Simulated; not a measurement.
# Hf2Br8, a composed functional: a self-consistent calculation at fixed positions

Program: an electronic-structure code (development build), plane waves with its own PAW datasets. The cell is a known structure type with other elements put in, then strained and with its atoms displaced. It was generated, and needn't be a real material.

## Input

Lengths are in Å, energies in eV and positions fractional. Keys for the starting density, mixing and convergence are left out.

```yaml
crystal:
  lattice:
    - [6.591043, 0.03778, -0.050521]
    - [0.04405, 7.829101, 0.056994]
    - [-2.154888, 0.033194, 5.988774]
  atoms:
    - { symbol: Hf, position: [0.49973, 0.351103, 0.212008] }
    - { symbol: Hf, position: [0.485535, 0.662884, 0.730999] }
    - { symbol: Br, position: [0.300423, 0.63327, 0.98518] }
    - { symbol: Br, position: [0.702015, 0.644218, 0.475194] }
    - { symbol: Br, position: [0.746855, 0.370296, 0.014432] }
    - { symbol: Br, position: [0.25079, 0.373078, 0.443466] }
    - { symbol: Br, position: [0.247215, 0.136342, 0.026878] }
    - { symbol: Br, position: [0.726753, 0.160905, 0.506678] }
    - { symbol: Br, position: [0.766309, 0.849866, 0.998339] }
    - { symbol: Br, position: [0.236544, 0.836909, 0.483442] }
kpoints:
  mp_grid: { grid: [3, 3, 3], shift: [0.5, 0.5, 0.0] }
magnetization:
  spin_polarized: false
scf:
  occupations: { method: methfessel_paxton, width: 0.1281 }
  lower_state_search: "off"
hamiltonian:
  pseudopotentials: { kind: paw }
  xc: { exchange: r2scan, correlation: pbe }
basis:
  ecutwfc: 500
```

## Result

- Free energy: -53815.8545 eV per cell, -5381.5854 eV per atom (its zero depends on the PAW datasets)
- Energy extrapolated to zero smearing: -53815.8545 eV per cell
- Valence electrons: 108
- k-points at the start of the run: 14
- Spin: not polarised

Electrons near each atom are the smooth valence density's integral over a sphere (radii in Å: Hf 1.40, Br 1.40). The spheres may overlap, only waves up to 11 Å⁻¹ are summed, and the values aren't ionic charges.

| Atom | Electrons |
|---|---|
| Hf 1 | 24.12 |
| Hf 2 | 24.17 |
| Br 3 | 6.35 |
| Br 4 | 6.23 |
| Br 5 | 6.26 |
| Br 6 | 6.20 |
| Br 7 | 6.23 |
| Br 8 | 6.21 |
| Br 9 | 6.16 |
| Br 10 | 6.32 |

Long-wave Fourier components of the smooth valence density, as its integral over the cell times exp(-iG·r), in electrons:

| h k l | d, Å | Re | Im |
|---|---|---|---|
| 0 1 0 | 7.828 | -28.9 | 2.01 |
| 1 0 0 | 6.184 | -49.3 | -2.07 |
| 0 0 1 | 5.972 | 2.89 | -3.55 |
| 1 0 -1 | 5.311 | -1.97 | 0.89 |
| 1 1 0 | 4.890 | 28.2 | -0.80 |
| 1 -1 0 | 4.816 | 24.0 | 2.93 |
| 0 1 1 | 4.782 | -37.5 | -4.02 |
| 0 1 -1 | 4.714 | 35.1 | -8.64 |
| 1 1 -1 | 4.395 | -32.1 | 2.27 |
| 1 -1 -1 | 4.394 | 40.1 | -1.60 |
| 0 2 0 | 3.914 | -22.6 | 1.16 |
| 1 0 1 | 3.703 | -1.30 | 0.24 |
| 1 1 1 | 3.372 | 28.9 | 5.99 |
| 1 2 0 | 3.331 | 12.2 | 1.40 |

This state isn't known to be the ground state.
